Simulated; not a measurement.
# Pt3Ce3Mg3, r2SCAN: a self-consistent calculation at fixed positions

Program: an electronic-structure code (development build), plane waves with its own PAW datasets. The cell is disordered. It was generated, and needn't be a real material.

## Input

Lengths are in Å, energies in eV and positions fractional. Keys for the starting density, mixing and convergence are left out.

```yaml
crystal:
  lattice:
    - [5.402387, -1.233243, 1.392852]
    - [0.730292, 7.433107, 0.439875]
    - [0.77301, -0.829411, 5.869284]
  atoms:
    - { symbol: Pt, position: [0.541392, 0.399106, 0.9821] }
    - { symbol: Ce, position: [0.990343, 0.384516, 0.360396] }
    - { symbol: Ce, position: [0.056885, 0.61949, 0.860162] }
    - { symbol: Ce, position: [0.513499, 0.734118, 0.307665] }
    - { symbol: Mg, position: [0.62406, 0.091296, 0.724152] }
    - { symbol: Mg, position: [0.967439, 0.028843, 0.041841] }
    - { symbol: Mg, position: [0.384474, 0.108935, 0.254802] }
    - { symbol: Pt, position: [0.41275, 0.343527, 0.598543] }
    - { symbol: Pt, position: [0.99728, 0.884455, 0.529984] }
kpoints:
  mp_grid: { grid: [4, 3, 4], shift: [0.5, 0.0, 0.0] }
magnetization:
  spin_polarized: false
scf:
  occupations: { method: fermi_dirac }
  lower_state_search: standard
hamiltonian:
  pseudopotentials: { kind: paw }
  xc: r2scan
basis:
  ecutwfc: 500
```

## Result

- Free energy: -63160.8009 eV per cell, -7017.8668 eV per atom (its zero depends on the PAW datasets)
- Energy extrapolated to zero smearing: -63160.4328 eV per cell
- Valence electrons: 120
- k-points at the start of the run: 24
- Spin: not polarised

Electrons near each atom are the smooth valence density's integral over a sphere (radii in Å: Pt 1.40, Ce 1.40, Mg 1.40). The spheres may overlap, only waves up to 11 Å⁻¹ are summed, and the values aren't ionic charges.

| Atom | Electrons |
|---|---|
| Pt 1 | 16.98 |
| Ce 2 | 9.31 |
| Ce 3 | 9.36 |
| Ce 4 | 9.32 |
| Mg 5 | 9.06 |
| Mg 6 | 8.85 |
| Mg 7 | 9.15 |
| Pt 8 | 16.99 |
| Pt 9 | 16.90 |

Long-wave Fourier components of the smooth valence density, as its integral over the cell times exp(-iG·r), in electrons:

| h k l | d, Å | Re | Im |
|---|---|---|---|
| 0 1 0 | 7.435 | -1.88 | -15.0 |
| 0 0 1 | 5.498 | -8.82 | 3.08 |
| 1 0 0 | 5.237 | -8.69 | -3.33 |
| 1 0 1 | 4.843 | -10.7 | 7.64 |
| 0 1 -1 | 4.481 | -12.7 | -0.06 |
| 1 -1 0 | 4.472 | 19.8 | -20.9 |
| 0 1 1 | 4.364 | -4.49 | -9.53 |
| 1 -1 1 | 4.271 | 4.92 | -1.35 |
| 1 1 0 | 4.113 | 13.9 | 30.3 |
| 1 1 1 | 3.874 | -20.4 | 1.82 |
| 0 2 0 | 3.718 | 7.55 | 18.4 |
| 1 0 -1 | 3.220 | -0.62 | 9.00 |
| 1 -2 0 | 3.167 | 9.87 | 4.60 |
| 0 2 -1 | 3.120 | 17.1 | -17.7 |

This state isn't known to be the ground state.
